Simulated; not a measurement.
# Ga2Ge2O6, a composed functional: a self-consistent calculation at fixed positions

Program: an electronic-structure code (development build), plane waves with its own PAW datasets. The cell is a known structure type with other elements put in, at an estimated volume. It was generated, and needn't be a real material.

## Input

Lengths are in Å, energies in eV and positions fractional. Keys for the starting density, mixing and convergence are left out.

```yaml
crystal:
  lattice:
    - [5.976622, 0.0, 0.0]
    - [0.0, 4.980276, 0.0]
    - [-1.213154, 0.0, 3.866675]
  atoms:
    - { symbol: Ga, position: [0.7016, 0.25, 0.3473] }
    - { symbol: Ga, position: [0.2984, 0.75, 0.6527] }
    - { symbol: Ge, position: [0.1566, 0.25, 0.0639] }
    - { symbol: Ge, position: [0.8434, 0.75, 0.9361] }
    - { symbol: O, position: [0.1081, 0.25, 0.6735] }
    - { symbol: O, position: [0.8919, 0.75, 0.3265] }
    - { symbol: O, position: [0.3287, 0.4855, 0.1743] }
    - { symbol: O, position: [0.6713, 0.9855, 0.8257] }
    - { symbol: O, position: [0.6713, 0.5145, 0.8257] }
    - { symbol: O, position: [0.3287, 0.0145, 0.1743] }
kpoints:
  mp_grid: { grid: [3, 4, 5], shift: [0.0, 0.0, 0.0] }
magnetization:
  spin_polarized: false
scf:
  occupations: { method: gaussian, width: 0.0995 }
  lower_state_search: "off"
hamiltonian:
  pseudopotentials: { kind: paw }
  xc: { exchange: { b88: 0.74, pbe: 0.26 }, correlation: lda }
basis:
  ecutwfc: 420
```

## Result

- Free energy: -19767.4783 eV per cell, -1976.7478 eV per atom (its zero depends on the PAW datasets)
- Energy extrapolated to zero smearing: -19767.4728 eV per cell
- Valence electrons: 90
- k-points at the start of the run: 24
- Spin: not polarised

Electrons near each atom are the smooth valence density's integral over a sphere (radii in Å: Ga 1.40, Ge 1.40, O 0.95). The spheres may overlap, only waves up to 11 Å⁻¹ are summed, and the values aren't ionic charges.

| Atom | Electrons |
|---|---|
| Ga 1 | 11.51 |
| Ga 2 | 11.51 |
| Ge 3 | 17.28 |
| Ge 4 | 17.28 |
| O 5 | 5.96 |
| O 6 | 5.96 |
| O 7 | 5.93 |
| O 8 | 5.93 |
| O 9 | 5.93 |
| O 10 | 5.93 |

Long-wave Fourier components of the smooth valence density, as its integral over the cell times exp(-iG·r), in electrons:

| h k l | d, Å | Re | Im |
|---|---|---|---|
| 1 0 0 | 5.702 | 4.72 | 0.00 |
| 0 0 1 | 3.867 | 12.8 | 0.00 |
| 1 0 -1 | 3.767 | 7.74 | 0.00 |
| 1 1 0 | 3.751 | -6.64 | 0.00 |
| 1 -1 0 | 3.751 | 6.64 | 0.00 |
| 0 1 1 | 3.054 | -15.6 | 0.00 |
| 0 1 -1 | 3.054 | 15.6 | 0.00 |
| 1 1 -1 | 3.004 | -29.8 | 0.00 |
| 1 -1 -1 | 3.004 | 29.8 | 0.00 |
| 2 0 0 | 2.851 | -29.4 | 0.00 |
| 1 0 1 | 2.831 | 4.20 | 0.00 |
| 2 0 -1 | 2.716 | -9.18 | 0.00 |
| 0 2 0 | 2.490 | -25.7 | 0.00 |
| 2 1 0 | 2.474 | -31.5 | 0.00 |

This state isn't known to be the ground state.
